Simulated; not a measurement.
# Er2Te8Cs2, a composed functional: a self-consistent calculation at fixed positions

Program: an electronic-structure code (development build), plane waves with its own PAW datasets. The cell is a slab in vacuum. It was generated, and needn't be a real material.

## Input

Lengths are in Å, energies in eV and positions fractional. Keys for the starting density, mixing and convergence are left out.

```yaml
crystal:
  lattice:
    - [9.429039, 0.0, 0.0]
    - [-0.01737, -6.462197, 0.0]
    - [0.0, 0.0, 15.028692]
  atoms:
    - { symbol: Er, position: [0.513413, 0.255822, 0.186293] }
    - { symbol: Er, position: [0.532643, 0.705232, 0.403337] }
    - { symbol: Te, position: [0.320482, 0.04317, 0.336035] }
    - { symbol: Te, position: [0.317188, 0.605531, 0.259238] }
    - { symbol: Te, position: [0.296235, 0.40797, 0.034856] }
    - { symbol: Te, position: [0.291859, 0.870918, 0.119318] }
    - { symbol: Te, position: [0.739987, 0.347037, 0.330744] }
    - { symbol: Te, position: [0.714524, 0.853943, 0.260819] }
    - { symbol: Te, position: [0.704029, 0.112434, 0.015595] }
    - { symbol: Te, position: [0.720456, 0.596824, 0.120519] }
    - { symbol: Cs, position: [0.998714, 0.208497, 0.181573] }
    - { symbol: Cs, position: [0.033891, 0.67691, 0.396563] }
kpoints:
  mp_grid: { grid: [2, 3, 1], shift: [0.0, 0.0, 0.0] }
magnetization:
  spin_polarized: false
scf:
  occupations: { method: methfessel_paxton, width: 0.1033 }
hamiltonian:
  pseudopotentials: { kind: paw }
  xc: { exchange: r2scan, correlation: pbesol }
basis:
  ecutwfc: 500
```

## Result

- Free energy: -91648.2114 eV per cell, -7637.3510 eV per atom (its zero depends on the PAW datasets)
- Energy extrapolated to zero smearing: -91648.1911 eV per cell
- Valence electrons: 190
- k-points at the start of the run: 4
- Spin: not polarised

Electrons near each atom are the smooth valence density's integral over a sphere (radii in Å: Er 1.40, Te 1.40, Cs 1.40). The spheres may overlap, only waves up to 11 Å⁻¹ are summed, and the values aren't ionic charges.

| Atom | Electrons |
|---|---|
| Er 1 | 19.84 |
| Er 2 | 19.96 |
| Te 3 | 14.14 |
| Te 4 | 14.19 |
| Te 5 | 13.97 |
| Te 6 | 14.01 |
| Te 7 | 14.15 |
| Te 8 | 14.20 |
| Te 9 | 13.95 |
| Te 10 | 14.04 |
| Cs 11 | 6.72 |
| Cs 12 | 6.71 |

Long-wave Fourier components of the smooth valence density, as its integral over the cell times exp(-iG·r), in electrons:

| h k l | d, Å | Re | Im |
|---|---|---|---|
| 0 0 1 | 15.029 | 23.9 | -129 |
| 1 0 0 | 9.429 | -57.6 | 7.13 |
| 1 0 1 | 7.987 | 0.96 | 38.6 |
| 1 0 -1 | 7.987 | -7.10 | -41.6 |
| 0 0 2 | 7.514 | -24.1 | -2.67 |
| 0 1 0 | 6.462 | -7.24 | 4.09 |
| 0 1 1 | 5.937 | 8.39 | -22.1 |
| 0 1 -1 | 5.937 | -4.60 | -31.4 |
| 1 0 2 | 5.877 | 3.34 | -2.96 |
| 1 0 -2 | 5.877 | 13.3 | -0.26 |
| 1 -1 0 | 5.337 | -5.07 | 0.71 |
| 1 1 0 | 5.324 | 9.19 | -3.76 |
| 1 -1 1 | 5.029 | -9.61 | 1.81 |
| 1 -1 -1 | 5.029 | 7.96 | -3.51 |

This state isn't known to be the ground state.
